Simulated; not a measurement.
# VO2Li, PBE0: a self-consistent calculation at fixed positions

Program: an electronic-structure code (development build), plane waves with its own PAW datasets. The cell is strained, with displaced atoms. It was generated, and needn't be a real material.

## Input

Lengths are in Å, energies in eV and positions fractional. Keys for the starting density, mixing and convergence are left out.

```yaml
crystal:
  lattice:
    - [2.884607, 0.099283, 0.022637]
    - [-1.356322, 2.431376, -0.062633]
    - [-1.374354, 0.674523, 4.883488]
  atoms:
    - { symbol: V, position: [0.497495, 0.517119, 0.500569], spin: 2.0 }
    - { symbol: O, position: [0.245103, 0.753599, 0.734029] }
    - { symbol: O, position: [0.765336, 0.243336, 0.272299] }
    - { symbol: Li, position: [0.002251, 0.02109, 0.00257] }
kpoints:
  mp_grid: { grid: [7, 7, 4], shift: [0, 0, 0] }
magnetization:
  spin_polarized: true
scf:
  occupations: { method: fermi_dirac, width: 0.0581 }
hamiltonian:
  pseudopotentials: { kind: paw }
  xc: pbe0
basis:
  ecutwfc: 420
```

## Result

- Free energy: -4255.5645 eV per cell, -1063.8911 eV per atom (its zero depends on the PAW datasets)
- Energy extrapolated to zero smearing: -4255.5645 eV per cell
- Valence electrons: 28
- k-points at the start of the run: 99
- Spin: collinear
- Total spin moment of the cell: about 2.0 μB

Electrons near each atom are the smooth valence density's integral over a sphere (radii in Å: V 1.40, O 0.95, Li 1.40). The spheres may overlap, only waves up to 11 Å⁻¹ are summed, and the values aren't ionic charges. The spin moments are the program's own, from other spheres that don't overlap.

| Atom | Electrons | Spin moment, μB |
|---|---|---|
| V 1 | 13.03 | 1.46 |
| O 2 | 5.82 | 0.03 |
| O 3 | 5.82 | 0.03 |
| Li 4 | 3.39 | 0.00 |

Long-wave Fourier components of the smooth valence density, as its integral over the cell times exp(-iG·r), in electrons:

| h k l | d, Å | Re | Im |
|---|---|---|---|
| 0 0 1 | 4.908 | -9.56 | 0.03 |
| 1 0 0 | 2.527 | -4.97 | -0.15 |
| 0 1 0 | 2.458 | -5.04 | 0.53 |
| 0 0 2 | 2.454 | 1.27 | 0.20 |
| 1 0 -1 | 2.429 | 0.95 | 0.24 |
| 1 -1 -1 | 2.371 | -4.94 | -0.64 |
| 1 -1 0 | 2.321 | 0.98 | 1.34 |
| 0 1 1 | 2.316 | 0.96 | -0.92 |
| 1 0 1 | 2.100 | 14.0 | -0.31 |
| 0 1 -1 | 2.095 | 14.0 | -0.61 |
| 1 -1 -2 | 1.988 | 13.1 | 0.94 |
| 1 0 -2 | 1.941 | -3.07 | -0.10 |
| 1 -1 1 | 1.902 | -2.76 | -0.59 |
| 0 1 2 | 1.856 | -2.68 | 0.34 |

This state isn't known to be the ground state. A hybrid can settle in a wrong state on a partly filled d or f shell, so these values are doubtful.
